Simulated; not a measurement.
# LuCl2, r2SCAN +U: a self-consistent calculation at fixed positions

Program: an electronic-structure code (development build), plane waves with its own PAW datasets. The cell is a known structure type with other elements put in, then strained and with its atoms displaced. It was generated, and needn't be a real material.

## Input

Lengths are in Å, energies in eV and positions fractional. Keys for the starting density, mixing and convergence are left out.

```yaml
crystal:
  lattice:
    - [1.107957, -3.616138, -0.062529]
    - [-0.049352, 1.927309, -3.25145]
    - [6.310856, 0.168732, 0.198095]
  atoms:
    - { symbol: Lu, position: [0.994139, 0.963813, 0.989894] }
    - { symbol: Cl, position: [0.49522, 0.715419, 0.749303] }
    - { symbol: Cl, position: [0.507769, 0.267541, 0.274533] }
kpoints:
  mp_grid: { grid: [6, 6, 3], shift: [0.5, 0.5, 0.0] }
magnetization:
  spin_polarized: false
scf:
  occupations: { method: gaussian, width: 0.1467 }
  lower_state_search: "off"
hamiltonian:
  pseudopotentials: { kind: paw }
  xc: r2scan
  hubbard:
    projectors: all-electron-ortho-atomic
    sites: [{ species: Lu, l: f, u_eff: 3.94 }]
basis:
  ecutwfc: 500
```

## Result

- Free energy: -16916.6594 eV per cell, -5638.8865 eV per atom (its zero depends on the PAW datasets)
- Energy extrapolated to zero smearing: -16916.6492 eV per cell
- Valence electrons: 39
- k-points at the start of the run: 54
- Spin: not polarised

Electrons near each atom are the smooth valence density's integral over a sphere (radii in Å: Lu 1.40, Cl 1.28). The spheres may overlap, only waves up to 11 Å⁻¹ are summed, and the values aren't ionic charges.

| Atom | Electrons |
|---|---|
| Lu 1 | 22.90 |
| Cl 2 | 6.32 |
| Cl 3 | 6.24 |

Eigenvalues of the Hubbard occupation matrices (for one spin):

- Lu 1 4f: 1.00 1.00 1.00 1.00 1.00 1.00 1.00

Long-wave Fourier components of the smooth valence density, as its integral over the cell times exp(-iG·r), in electrons:

| h k l | d, Å | Re | Im |
|---|---|---|---|
| 0 0 1 | 6.044 | 21.2 | 1.46 |
| 0 1 0 | 3.299 | 16.3 | 4.00 |
| 1 0 1 | 3.227 | 18.7 | 1.74 |
| 1 -1 0 | 3.199 | 18.4 | -3.44 |
| 1 0 0 | 3.183 | 10.2 | 0.75 |
| 1 -1 1 | 3.058 | 10.1 | -1.23 |
| 0 1 1 | 3.052 | 9.64 | 5.15 |
| 0 0 2 | 3.022 | 10.3 | 3.29 |
| 0 1 -1 | 2.761 | 22.2 | 3.44 |
| 1 -1 -1 | 2.643 | 21.0 | -3.94 |
| 1 0 2 | 2.599 | 20.9 | 1.72 |
| 1 0 -1 | 2.530 | 15.6 | -0.38 |
| 1 -1 2 | 2.419 | 15.0 | -0.99 |
| 0 1 2 | 2.373 | 15.1 | 4.97 |

This state isn't known to be the ground state.
